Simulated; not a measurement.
# NiB2Nb2, r2SCAN +U: a self-consistent calculation at fixed positions

Program: an electronic-structure code (development build), plane waves with its own PAW datasets. The cell is a crystal's, with a point defect. It was generated, and needn't be a real material.

## Input

Lengths are in Å, energies in eV and positions fractional. Keys for the starting density, mixing and convergence are left out.

```yaml
crystal:
  lattice:
    - [3.348197, -0.001861, 0.001317]
    - [1.677928, -6.851149, 0.01281]
    - [-0.001255, 0.005629, -3.170163]
  atoms:
    - { symbol: Ni, position: [0.305336, 0.413629, 0.768492] }
    - { symbol: B, position: [0.447344, 0.072745, 0.77473] }
    - { symbol: B, position: [0.52004, 0.930816, 0.240207] }
    - { symbol: Nb, position: [0.135134, 0.799668, 0.745177] }
    - { symbol: Nb, position: [0.918011, 0.189719, 0.280272] }
kpoints:
  mp_grid: { grid: [6, 3, 6], shift: [0.5, 0.0, 0.0] }
magnetization:
  spin_polarized: false
scf:
  occupations: { method: fermi_dirac, width: 0.0504 }
  lower_state_search: "off"
hamiltonian:
  pseudopotentials: { kind: paw }
  xc: r2scan
  hubbard:
    projectors: all-electron-ortho-atomic
    sites:
      - { species: Nb, l: d, u: 1.5, j: 0.73 }
      - { species: Ni, l: d, u: 5.69, j: 0.79 }
basis:
  ecutwfc: 500
```

## Result

- Free energy: -15282.0656 eV per cell, -3056.4131 eV per atom (its zero depends on the PAW datasets)
- Energy extrapolated to zero smearing: -15282.0515 eV per cell
- Valence electrons: 50
- k-points at the start of the run: 54
- Spin: not polarised

Electrons near each atom are the smooth valence density's integral over a sphere (radii in Å: Ni 1.38, B 1.15, Nb 1.40). The spheres may overlap, only waves up to 11 Å⁻¹ are summed, and the values aren't ionic charges.

| Atom | Electrons |
|---|---|
| Ni 1 | 17.60 |
| B 2 | 3.13 |
| B 3 | 3.09 |
| Nb 4 | 11.24 |
| Nb 5 | 11.32 |

Eigenvalues of the Hubbard occupation matrices (for one spin):

- Ni 1 3d: 0.88 0.88 0.90 0.92 0.93
- Nb 4 4d: 0.33 0.35 0.39 0.46 0.48
- Nb 5 4d: 0.37 0.39 0.40 0.42 0.44

Long-wave Fourier components of the smooth valence density, as its integral over the cell times exp(-iG·r), in electrons:

| h k l | d, Å | Re | Im |
|---|---|---|---|
| 0 1 0 | 6.850 | -2.27 | -8.58 |
| 0 2 0 | 3.425 | -2.84 | 12.0 |
| 1 1 0 | 3.253 | 6.63 | 11.9 |
| 1 0 0 | 3.252 | 3.32 | -15.6 |
| 0 0 1 | 3.170 | 0.40 | 14.0 |
| 0 1 -1 | 2.881 | 2.19 | 11.8 |
| 0 1 1 | 2.873 | -5.33 | -11.7 |
| 1 2 0 | 2.702 | 4.81 | -9.54 |
| 1 -1 0 | 2.699 | 4.63 | 8.67 |
| 0 2 -1 | 2.331 | 16.8 | -3.25 |
| 0 2 1 | 2.322 | -13.7 | 6.62 |
| 0 3 0 | 2.283 | -7.15 | -12.4 |
| 1 1 -1 | 2.272 | 15.0 | 3.32 |
| 1 0 1 | 2.270 | 15.3 | -6.33 |

This state isn't known to be the ground state.
